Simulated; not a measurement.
# Rb2Cl6Pb, r2SCAN: a self-consistent calculation at fixed positions

Program: an electronic-structure code (development build), plane waves with its own PAW datasets. The cell is strained, with displaced atoms. It was generated, and needn't be a real material.

## Input

Lengths are in Å, energies in eV and positions fractional. Keys for the starting density, mixing and convergence are left out.

```yaml
crystal:
  lattice:
    - [0.036347, 5.279498, 5.269548]
    - [5.296601, 0.025323, 5.280572]
    - [5.257527, 5.251449, 0.064396]
  atoms:
    - { symbol: Rb, position: [0.217772, 0.234496, 0.274236] }
    - { symbol: Rb, position: [0.815201, 0.708727, 0.748207] }
    - { symbol: Cl, position: [0.798108, 0.207124, 0.252794] }
    - { symbol: Cl, position: [0.25974, 0.710461, 0.226818] }
    - { symbol: Cl, position: [0.273108, 0.762697, 0.726147] }
    - { symbol: Cl, position: [0.754894, 0.263295, 0.765121] }
    - { symbol: Cl, position: [0.269387, 0.24035, 0.716909] }
    - { symbol: Cl, position: [0.733319, 0.731995, 0.266192] }
    - { symbol: Pb, position: [0.027771, 0.999531, 0.946232] }
kpoints:
  mp_grid: { grid: [3, 3, 3], shift: [0.5, 0.0, 0.0] }
magnetization:
  spin_polarized: false
scf:
  occupations: { method: fermi_dirac, width: 0.031 }
  lower_state_search: "off"
hamiltonian:
  pseudopotentials: { kind: paw }
  xc: r2scan
basis:
  ecutwfc: 500
```

## Result

- Free energy: -24991.1849 eV per cell, -2776.7983 eV per atom (its zero depends on the PAW datasets)
- Energy extrapolated to zero smearing: -24991.1849 eV per cell
- Valence electrons: 74
- k-points at the start of the run: 14
- Spin: not polarised

Electrons near each atom are the smooth valence density's integral over a sphere (radii in Å: Rb 1.40, Cl 1.28, Pb 1.40). The spheres may overlap, only waves up to 11 Å⁻¹ are summed, and the values aren't ionic charges.

| Atom | Electrons |
|---|---|
| Rb 1 | 7.44 |
| Rb 2 | 7.43 |
| Cl 3 | 6.15 |
| Cl 4 | 6.14 |
| Cl 5 | 6.22 |
| Cl 6 | 6.21 |
| Cl 7 | 6.19 |
| Cl 8 | 6.13 |
| Pb 9 | 11.90 |

Long-wave Fourier components of the smooth valence density, as the integral over the cell of the density times exp(-iG·r), in electrons:

| h k l | d, Å | Re | Im |
|---|---|---|---|
| 1 1 1 | 6.112 | 12.9 | 2.00 |
| 0 1 0 | 6.073 | 10.1 | -0.09 |
| 1 0 0 | 6.056 | 14.9 | -2.53 |
| 0 0 1 | 6.013 | 8.23 | 3.44 |
| 0 1 1 | 5.258 | 8.03 | 3.16 |
| 1 0 1 | 5.253 | 9.06 | 2.98 |
| 1 1 0 | 5.242 | 8.83 | -4.75 |
| 1 2 1 | 3.740 | 9.39 | 2.34 |
| 2 1 1 | 3.729 | 9.19 | -4.81 |
| 1 -1 0 | 3.717 | 9.81 | -1.24 |
| 1 1 2 | 3.715 | 9.62 | 4.47 |
| 0 1 -1 | 3.692 | 9.16 | -0.92 |
| 1 0 -1 | 3.686 | 8.76 | -2.21 |
| 1 2 2 | 3.185 | 10.8 | 4.71 |

This state isn't known to be the ground state.
